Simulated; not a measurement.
# NdP2Ni2, r2SCAN: a self-consistent calculation at fixed positions

Program: an electronic-structure code (development build), plane waves with its own PAW datasets. The cell matches entry 1540175 of the Crystallography Open Database, at 0.989 times its volume per atom.

## Input

Lengths are in Å, energies in eV and positions fractional. Keys for the starting density, mixing and convergence are left out.

```yaml
crystal:
  lattice:
    - [0.0, 3.927278, 0.0]
    - [3.927278, 0.0, 0.0]
    - [1.963639, 1.963639, -4.712833]
  atoms:
    - { symbol: Nd, position: [0.0, 0.0, 0.0] }
    - { symbol: P, position: [0.375, 0.375, 0.25] }
    - { symbol: P, position: [0.625, 0.625, 0.75] }
    - { symbol: Ni, position: [0.75, 0.25, 0.5] }
    - { symbol: Ni, position: [0.25, 0.75, 0.5] }
kpoints:
  mp_grid: { grid: [5, 5, 4], shift: [0.0, 0.0, 0.5] }
magnetization:
  spin_polarized: false
scf:
  occupations: { method: fermi_dirac }
  lower_state_search: standard
hamiltonian:
  pseudopotentials: { kind: paw }
  xc: r2scan
basis:
  ecutwfc: 500
```

## Result

- Free energy: -20556.8112 eV per cell, -4111.3622 eV per atom (its zero depends on the PAW datasets)
- Energy extrapolated to zero smearing: -20556.6337 eV per cell
- Valence electrons: 60
- k-points at the start of the run: 50 (the crystal's symmetry wasn't imposed)
- Spin: not polarised

Electrons near each atom are the smooth valence density's integral over a sphere (radii in Å: Nd 1.40, P 1.39, Ni 1.38). The spheres may overlap, only waves up to 11 Å⁻¹ are summed, and the values aren't ionic charges.

| Atom | Electrons |
|---|---|
| Nd 1 | 11.63 |
| P 2 | 4.99 |
| P 3 | 4.99 |
| Ni 4 | 18.15 |
| Ni 5 | 18.15 |

Long-wave Fourier components of the smooth valence density, as its integral over the cell times exp(-iG·r), in electrons:

| h k l | d, Å | Re | Im |
|---|---|---|---|
| 0 0 1 | 4.713 | -22.0 | 0.00 |
| 0 1 0 | 3.625 | 4.57 | 0.00 |
| 1 0 0 | 3.625 | 4.56 | 0.00 |
| 0 1 1 | 3.625 | 4.57 | 0.00 |
| 1 0 1 | 3.625 | 4.56 | 0.00 |
| 1 1 1 | 2.777 | -17.5 | 0.00 |
| 1 -1 0 | 2.777 | -17.5 | 0.00 |
| 0 1 2 | 2.453 | 6.25 | 0.00 |
| 0 1 -1 | 2.453 | 6.25 | 0.00 |
| 1 0 2 | 2.453 | 6.25 | 0.00 |
| 1 0 -1 | 2.453 | 6.25 | 0.00 |
| 1 1 0 | 2.393 | 28.6 | 0.00 |
| 1 1 2 | 2.393 | 28.6 | 0.00 |
| 1 -1 1 | 2.393 | 28.6 | 0.00 |

This state isn't known to be the ground state.
